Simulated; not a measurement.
# Os5Yb, r2SCAN: a self-consistent calculation at fixed positions

Program: an electronic-structure code (development build), plane waves with its own PAW datasets. The cell is a known structure type with other elements put in, at an estimated volume. It was generated, and needn't be a real material.

## Input

Lengths are in Å, energies in eV and positions fractional. Keys for the starting density, mixing and convergence are left out.

```yaml
crystal:
  lattice:
    - [2.493469, 4.31881, 0.0]
    - [-2.493469, 4.31881, 0.0]
    - [0.0, 0.0, 3.984482]
  atoms:
    - { symbol: Os, position: [0.3333, 0.3334, 0.0] }
    - { symbol: Os, position: [0.6666, 0.6667, 0.0] }
    - { symbol: Yb, position: [0.0, 0.0, 0.0] }
    - { symbol: Os, position: [0.5, 0.5, 0.5] }
    - { symbol: Os, position: [0.5, 0.0, 0.5] }
    - { symbol: Os, position: [0.0, 0.5, 0.5] }
kpoints:
  mp_grid: { grid: [4, 4, 5], shift: [0.0, 0.0, 0.0] }
magnetization:
  spin_polarized: false
scf:
  occupations: { method: fermi_dirac }
  lower_state_search: standard
hamiltonian:
  pseudopotentials: { kind: paw }
  xc: r2scan
basis:
  ecutwfc: 500
```

## Result

- Free energy: -70788.8063 eV per cell, -11798.1344 eV per atom (its zero depends on the PAW datasets)
- Energy extrapolated to zero smearing: -70788.6815 eV per cell
- Valence electrons: 104
- k-points at the start of the run: 21
- Spin: not polarised

Electrons near each atom are the smooth valence density's integral over a sphere (radii in Å: Os 1.40, Yb 1.40). The spheres may overlap, only waves up to 11 Å⁻¹ are summed, and the values aren't ionic charges.

| Atom | Electrons |
|---|---|
| Os 1 | 15.77 |
| Os 2 | 15.77 |
| Yb 3 | 22.36 |
| Os 4 | 15.88 |
| Os 5 | 15.88 |
| Os 6 | 15.88 |

Long-wave Fourier components of the smooth valence density, as its integral over the cell times exp(-iG·r), in electrons:

| h k l | d, Å | Re | Im |
|---|---|---|---|
| 0 1 0 | 4.319 | -4.44 | 0.00 |
| 1 0 0 | 4.319 | -4.44 | 0.00 |
| 1 1 0 | 4.319 | -4.43 | 0.00 |
| 0 0 1 | 3.985 | 7.50 | 0.00 |
| 0 1 1 | 2.929 | 16.2 | 0.00 |
| 0 1 -1 | 2.929 | 16.2 | 0.00 |
| 1 0 1 | 2.929 | 16.2 | 0.00 |
| 1 0 -1 | 2.929 | 16.2 | 0.00 |
| 1 1 1 | 2.929 | 16.2 | 0.00 |
| 1 1 -1 | 2.929 | 16.2 | 0.00 |
| 1 -1 0 | 2.494 | 21.7 | 0.01 |
| 1 2 0 | 2.494 | 21.7 | 0.00 |
| 2 1 0 | 2.494 | 21.7 | 0.00 |
| 0 2 0 | 2.159 | 24.5 | 0.00 |

This state isn't known to be the ground state.
